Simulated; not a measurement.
# Co8B2La2, PBE: a self-consistent calculation at fixed positions

Program: an electronic-structure code (development build), plane waves with its own PAW datasets. The cell is a known structure type with other elements put in, then strained and with its atoms displaced. It was generated, and needn't be a real material.

## Input

Lengths are in Å, energies in eV and positions fractional. Keys for the starting density, mixing and convergence are left out.

```yaml
crystal:
  lattice:
    - [2.470432, 4.280686, 0.004602]
    - [-2.517781, 4.308023, -0.00313]
    - [0.010408, 0.001144, 6.707312]
  atoms:
    - { symbol: Co, position: [0.328661, 0.371664, 0.005419] }
    - { symbol: Co, position: [0.72365, 0.641221, 0.006647] }
    - { symbol: B, position: [0.313495, 0.330672, 0.514443] }
    - { symbol: B, position: [0.659078, 0.674548, 0.51517] }
    - { symbol: Co, position: [0.533068, 0.512926, 0.279358] }
    - { symbol: Co, position: [0.437833, 0.022388, 0.311095] }
    - { symbol: Co, position: [0.034744, 0.457215, 0.311044] }
    - { symbol: Co, position: [0.987575, 0.506832, 0.722723] }
    - { symbol: Co, position: [0.491445, 0.00518, 0.694521] }
    - { symbol: Co, position: [0.498587, 0.504829, 0.712059] }
    - { symbol: La, position: [0.97392, 0.99049, 0.024222] }
    - { symbol: La, position: [0.026092, 0.994431, 0.518306] }
kpoints:
  mp_grid: { grid: [4, 4, 3], shift: [0.0, 0.0, 0.0] }
magnetization:
  spin_polarized: false
scf:
  occupations: { method: fermi_dirac }
  lower_state_search: "off"
hamiltonian:
  pseudopotentials: { kind: paw }
  xc: pbe
basis:
  ecutwfc: 420
```

## Result

- Free energy: -53820.8114 eV per cell, -4485.0676 eV per atom (its zero depends on the PAW datasets)
- Energy extrapolated to zero smearing: -53820.5231 eV per cell
- Valence electrons: 164
- k-points at the start of the run: 26
- Spin: not polarised

Electrons near each atom are the smooth valence density's integral over a sphere (radii in Å: Co 1.39, B 1.15, La 1.40). The spheres may overlap, only waves up to 11 Å⁻¹ are summed, and the values aren't ionic charges.

| Atom | Electrons |
|---|---|
| Co 1 | 16.98 |
| Co 2 | 17.06 |
| B 3 | 3.72 |
| B 4 | 3.49 |
| Co 5 | 17.22 |
| Co 6 | 17.60 |
| Co 7 | 17.67 |
| Co 8 | 17.52 |
| Co 9 | 17.62 |
| Co 10 | 17.41 |
| La 11 | 8.54 |
| La 12 | 8.67 |

Long-wave Fourier components of the smooth valence density, as its integral over the cell times exp(-iG·r), in electrons:

| h k l | d, Å | Re | Im |
|---|---|---|---|
| 0 0 1 | 6.707 | -0.16 | -0.08 |
| 0 1 0 | 4.334 | -36.8 | -2.71 |
| 1 1 0 | 4.294 | -32.8 | -6.29 |
| 1 0 0 | 4.293 | -26.4 | -4.14 |
| 0 1 -1 | 3.644 | -8.79 | 3.20 |
| 0 1 1 | 3.636 | -17.9 | 2.20 |
| 1 0 1 | 3.620 | -4.04 | 5.80 |
| 1 1 1 | 3.617 | -6.24 | 6.50 |
| 1 1 -1 | 3.616 | 6.42 | 8.12 |
| 1 0 -1 | 3.611 | 5.34 | 6.27 |
| 0 0 2 | 3.354 | -26.8 | -1.11 |
| 0 1 -2 | 2.655 | 9.47 | 5.49 |
| 0 1 2 | 2.649 | 16.2 | 0.45 |
| 1 0 2 | 2.647 | 20.4 | 8.03 |

This state isn't known to be the ground state.
